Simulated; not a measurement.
# Ni3AsSe3, r2SCAN with spin-orbit coupling: a self-consistent calculation at fixed positions

Program: an electronic-structure code (development build), plane waves with its own PAW datasets. The cell is a crystal's, with a point defect. It was generated, and needn't be a real material.

## Input

Lengths are in Å, energies in eV and positions fractional. Keys for the starting density, mixing and convergence are left out.

```yaml
crystal:
  lattice:
    - [0.004122, 3.63438, 0.039389]
    - [6.047985, 0.007024, -0.001273]
    - [-3.016401, 1.757034, -5.072933]
  atoms:
    - { symbol: Ni, position: [0.012824, 0.996836, 0.992288], spin: 2, spin_axis: [0.00113, 0.99994, 0.01084] }
    - { symbol: Ni, position: [0.273165, 0.75408, 0.501511], spin: 2, spin_axis: [0.00113, 0.99994, 0.01084] }
    - { symbol: Ni, position: [0.751822, 0.242855, 0.499321], spin: 2, spin_axis: [0.00113, 0.99994, 0.01084] }
    - { symbol: As, position: [0.124476, 0.204905, 0.743986] }
    - { symbol: Se, position: [0.868681, 0.800317, 0.253394] }
    - { symbol: Se, position: [0.627964, 0.702647, 0.758179] }
    - { symbol: Se, position: [0.369186, 0.295325, 0.244902] }
kpoints:
  mp_grid: { grid: [5, 4, 4], shift: [0.0, 0.5, 0.5] }
magnetization:
  noncollinear: true
  spin_orbit: true
scf:
  occupations: { method: fermi_dirac }
hamiltonian:
  pseudopotentials: { kind: paw_fr }
  xc: r2scan
total_charge: 2
basis:
  ecutwfc: 500
```

## Result

- Free energy: -38845.6138 eV per cell, -5549.3734 eV per atom (its zero depends on the PAW datasets)
- Energy extrapolated to zero smearing: -38845.5543 eV per cell
- Valence electrons: 115
- k-points at the start of the run: 80
- Spin: spinor wavefunctions
- Total spin moment of the cell: about (0.0, 0.3, 0.0) μB

Electrons near each atom are the smooth valence density's integral over a sphere (radii in Å: Ni 1.38, As 1.40, Se 1.40). The spheres may overlap, only waves up to 11 Å⁻¹ are summed, and the values aren't ionic charges. The spin moments are the program's own, under a smooth weight round each atom that overlaps its neighbours', so an atom can show some of a neighbour's spin and they needn't add up to the total.

| Atom | Electrons | Spin moment (x, y, z), μB |
|---|---|---|
| Ni 1 | 17.84 | 0.00, 0.35, 0.00 |
| Ni 2 | 17.75 | 0.00, -0.11, 0.00 |
| Ni 3 | 17.82 | 0.00, 0.02, 0.00 |
| As 4 | 13.83 | 0.00, 0.01, 0.00 |
| Se 5 | 14.89 | 0.00, 0.01, 0.00 |
| Se 6 | 14.93 | 0.00, 0.01, 0.00 |
| Se 7 | 14.93 | 0.00, 0.01, 0.00 |

Long-wave Fourier components of the smooth valence density, as its integral over the cell times exp(-iG·r), in electrons:

| h k l | d, Å | Re | Im |
|---|---|---|---|
| 0 1 0 | 5.203 | 17.3 | 1.07 |
| 0 1 -1 | 5.197 | 15.6 | 0.82 |
| 0 0 1 | 5.092 | -15.8 | -0.12 |
| 1 0 0 | 3.446 | 11.9 | -0.20 |
| 1 0 1 | 3.399 | 14.5 | -0.78 |
| 1 1 0 | 3.118 | 19.9 | -2.22 |
| 1 -1 1 | 3.112 | 22.1 | -4.39 |
| 0 2 -1 | 3.024 | 16.9 | -0.08 |
| 0 1 1 | 2.962 | 11.0 | 0.60 |
| 0 1 -2 | 2.959 | 16.9 | -1.49 |
| 1 1 -1 | 2.681 | -46.9 | -0.52 |
| 1 -1 0 | 2.679 | 22.3 | 1.31 |
| 1 1 1 | 2.638 | 21.2 | 2.35 |
| 1 -1 2 | 2.632 | -47.2 | 2.18 |

This state isn't known to be the ground state.
